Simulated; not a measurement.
# NdB6, PBE: a self-consistent calculation at fixed positions

Program: an electronic-structure code (development build), plane waves with its own PAW datasets. The cell is a known structure type with other elements put in, at an estimated volume. It was generated, and needn't be a real material.

## Input

Lengths are in Å, energies in eV and positions fractional. Keys for the starting density, mixing and convergence are left out.

```yaml
crystal:
  lattice:
    - [4.19190664, 0.0, 0.0]
    - [0.0, 4.19190664, 0.0]
    - [0.0, 0.0, 4.19190664]
  atoms:
    - { symbol: Nd, position: [0.5, 0.5, 0.5], spin: 3.0 }
    - { symbol: B, position: [0.0, 0.0, 0.29823] }
    - { symbol: B, position: [0.0, 0.0, 0.70177] }
    - { symbol: B, position: [0.29823, 0.0, 0.0] }
    - { symbol: B, position: [0.70177, 0.0, 0.0] }
    - { symbol: B, position: [0.0, 0.29823, 0.0] }
    - { symbol: B, position: [0.0, 0.70177, 0.0] }
kpoints:
  mp_grid: { grid: [4, 4, 4], shift: [0.0, 0.0, 0.0] }
magnetization:
  spin_polarized: true
scf:
  occupations: { method: fermi_dirac }
hamiltonian:
  pseudopotentials: { kind: paw }
  xc: pbe
basis:
  ecutwfc: 420
```

## Result

- Free energy: -8270.0967 eV per cell, -1181.4424 eV per atom (its zero depends on the PAW datasets)
- Energy extrapolated to zero smearing: -8270.0268 eV per cell
- Valence electrons: 32
- k-points at the start of the run: 36 (the crystal's symmetry wasn't imposed)
- Spin: collinear
- Total spin moment of the cell: about 3.5 μB

Electrons near each atom are the smooth valence density's integral over a sphere (radii in Å: Nd 1.40, B 1.15). The spheres may overlap, only waves up to 11 Å⁻¹ are summed, and the values aren't ionic charges. The spin moments are the program's own, from other spheres that don't overlap.

| Atom | Electrons | Spin moment, μB |
|---|---|---|
| Nd 1 | 11.50 | 3.37 |
| B 2 | 3.52 | 0.00 |
| B 3 | 3.52 | 0.00 |
| B 4 | 3.52 | 0.00 |
| B 5 | 3.52 | 0.00 |
| B 6 | 3.52 | 0.00 |
| B 7 | 3.52 | 0.00 |

Long-wave Fourier components of the smooth valence density, as its integral over the cell times exp(-iG·r), in electrons:

| h k l | d, Å | Re | Im |
|---|---|---|---|
| 0 0 1 | 4.192 | -2.12 | 0.00 |
| 0 1 0 | 4.192 | -2.12 | 0.00 |
| 1 0 0 | 4.192 | -2.12 | 0.00 |
| 0 1 1 | 2.964 | 7.59 | 0.00 |
| 0 1 -1 | 2.964 | 7.59 | 0.00 |
| 1 0 1 | 2.964 | 7.59 | 0.00 |
| 1 0 -1 | 2.964 | 7.59 | 0.00 |
| 1 1 0 | 2.964 | 7.59 | 0.00 |
| 1 -1 0 | 2.964 | 7.59 | 0.00 |
| 1 1 1 | 2.420 | -6.63 | 0.00 |
| 1 1 -1 | 2.420 | -6.63 | 0.00 |
| 1 -1 1 | 2.420 | -6.63 | 0.00 |
| 1 -1 -1 | 2.420 | -6.63 | 0.00 |
| 0 0 2 | 2.096 | 5.13 | 0.00 |

This state isn't known to be the ground state. An open f shell has many self-consistent states, and a run often ends in a higher one.
